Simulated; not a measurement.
# Nd4C8, a composed functional: a self-consistent calculation at fixed positions

Program: an electronic-structure code (development build), plane waves with its own PAW datasets. The cell is disordered. It was generated, and needn't be a real material.

## Input

Lengths are in Å, energies in eV and positions fractional. Keys for the starting density, mixing and convergence are left out.

```yaml
crystal:
  lattice:
    - [5.545805, -0.942748, 1.231371]
    - [0.347475, 5.632475, 1.159903]
    - [-1.254498, -0.63635, 5.506797]
  atoms:
    - { symbol: Nd, position: [0.470716, 0.280934, 0.282059] }
    - { symbol: Nd, position: [0.202468, 0.392302, 0.776881] }
    - { symbol: Nd, position: [0.617334, 0.781732, 0.919613] }
    - { symbol: Nd, position: [0.04165, 0.710089, 0.304338] }
    - { symbol: C, position: [0.248486, 0.989176, 0.581115] }
    - { symbol: C, position: [0.848617, 0.106859, 0.147619] }
    - { symbol: C, position: [0.603414, 0.227664, 0.854774] }
    - { symbol: C, position: [0.766443, 0.002912, 0.459484] }
    - { symbol: C, position: [0.230845, 0.977007, 0.965508] }
    - { symbol: C, position: [0.820413, 0.399642, 0.008595] }
    - { symbol: C, position: [0.791827, 0.280562, 0.594187] }
    - { symbol: C, position: [0.520163, 0.786896, 0.478155] }
kpoints:
  mp_grid: { grid: [3, 3, 3], shift: [0.5, 0.0, 0.5] }
magnetization:
  spin_polarized: false
scf:
  occupations: { method: fermi_dirac }
  lower_state_search: "off"
hamiltonian:
  pseudopotentials: { kind: paw }
  xc: { exchange: { slater: 0.29, rpbe: 0.71 }, correlation: lyp }
basis:
  ecutwfc: 420
```

## Result

- Free energy: -30996.0768 eV per cell, -2583.0064 eV per atom (its zero depends on the PAW datasets)
- Energy extrapolated to zero smearing: -30995.1512 eV per cell
- Valence electrons: 88
- k-points at the start of the run: 14
- Spin: not polarised

Electrons near each atom are the smooth valence density's integral over a sphere (radii in Å: Nd 1.40, C 1.06). The spheres may overlap, only waves up to 11 Å⁻¹ are summed, and the values aren't ionic charges.

| Atom | Electrons |
|---|---|
| Nd 1 | 11.68 |
| Nd 2 | 11.65 |
| Nd 3 | 11.60 |
| Nd 4 | 11.58 |
| C 5 | 3.34 |
| C 6 | 3.48 |
| C 7 | 3.58 |
| C 8 | 3.58 |
| C 9 | 3.36 |
| C 10 | 3.64 |
| C 11 | 3.50 |
| C 12 | 3.42 |

Long-wave Fourier components of the smooth valence density, as its integral over the cell times exp(-iG·r), in electrons:

| h k l | d, Å | Re | Im |
|---|---|---|---|
| 1 0 0 | 5.748 | -6.10 | 0.29 |
| 0 1 0 | 5.736 | -0.30 | -3.21 |
| 0 0 1 | 5.668 | 3.97 | -2.16 |
| 0 1 1 | 4.188 | 1.48 | -1.93 |
| 1 -1 0 | 4.188 | -1.31 | -0.72 |
| 1 0 1 | 4.071 | 0.42 | 1.68 |
| 1 0 -1 | 4.001 | -6.96 | 6.69 |
| 1 1 0 | 3.943 | -6.23 | 10.5 |
| 0 1 -1 | 3.892 | -5.44 | 3.34 |
| 1 -1 -1 | 3.436 | 20.5 | 1.48 |
| 1 1 1 | 3.336 | 9.06 | -15.7 |
| 1 -1 1 | 3.304 | -13.4 | 6.53 |
| 1 1 -1 | 3.147 | -17.0 | 1.53 |
| 2 0 0 | 2.874 | -0.87 | -8.37 |

This state isn't known to be the ground state.
